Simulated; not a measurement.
# HSnSrGa, PBE: a self-consistent calculation at fixed positions

Program: an electronic-structure code (development build), plane waves with its own PAW datasets. The cell is a known structure type with other elements put in, at an estimated volume, with no exact symmetry. It was generated, and needn't be a real material.

## Input

Lengths are in Å, energies in eV and positions fractional. Keys for the starting density, mixing and convergence are left out.

```yaml
crystal:
  lattice:
    - [2.05624313, 3.7154864, 0.01558589]
    - [-2.16254005, 3.77685714, -0.01202121]
    - [0.03261114, 0.00243104, 5.04807128]
  atoms:
    - { symbol: H, position: [0.686338, 0.657872, 0.948413] }
    - { symbol: Sn, position: [0.333671, 0.310235, 0.450343] }
    - { symbol: Sr, position: [0.925409, 0.067455, 0.021729] }
    - { symbol: Ga, position: [0.590273, 0.735185, 0.534383] }
kpoints:
  mp_grid: { grid: [5, 5, 4], shift: [0.5, 0.0, 0.0] }
magnetization:
  spin_polarized: false
scf:
  occupations: { method: methfessel_paxton, width: 0.0106 }
  lower_state_search: "off"
hamiltonian:
  pseudopotentials: { kind: paw }
  xc: pbe
basis:
  ecutwfc: 420
```

## Result

- Free energy: -13367.5056 eV per cell, -3341.8764 eV per atom (its zero depends on the PAW datasets)
- Energy extrapolated to zero smearing: -13367.5056 eV per cell
- Valence electrons: 38
- k-points at the start of the run: 51
- Spin: not polarised

Electrons near each atom are the smooth valence density's integral over a sphere (radii in Å: H 0.66, Sn 1.40, Sr 1.40, Ga 1.40). The spheres may overlap, only waves up to 11 Å⁻¹ are summed, and the values aren't ionic charges.

| Atom | Electrons |
|---|---|
| H 1 | 0.63 |
| Sn 2 | 12.68 |
| Sr 3 | 8.09 |
| Ga 4 | 12.37 |

Long-wave Fourier components of the smooth valence density, as its integral over the cell times exp(-iG·r), in electrons:

| h k l | d, Å | Re | Im |
|---|---|---|---|
| 0 0 1 | 5.048 | -13.6 | -1.79 |
| 1 1 0 | 3.745 | -5.36 | -1.80 |
| 0 1 0 | 3.721 | 0.23 | -0.64 |
| 1 0 0 | 3.630 | -8.49 | 0.45 |
| 0 1 -1 | 3.011 | 12.3 | -2.94 |
| 1 1 1 | 3.009 | 17.0 | 1.31 |
| 1 1 -1 | 3.006 | 9.11 | 1.46 |
| 0 1 1 | 2.980 | 2.70 | -2.82 |
| 1 0 1 | 2.964 | 11.9 | 3.61 |
| 1 0 -1 | 2.931 | 18.0 | 5.53 |
| 0 0 2 | 2.524 | 17.1 | -0.02 |
| 1 2 0 | 2.176 | 15.4 | -2.12 |
| 2 1 0 | 2.122 | 14.6 | 5.64 |
| 1 -1 0 | 2.109 | 12.0 | 6.77 |

This state isn't known to be the ground state.
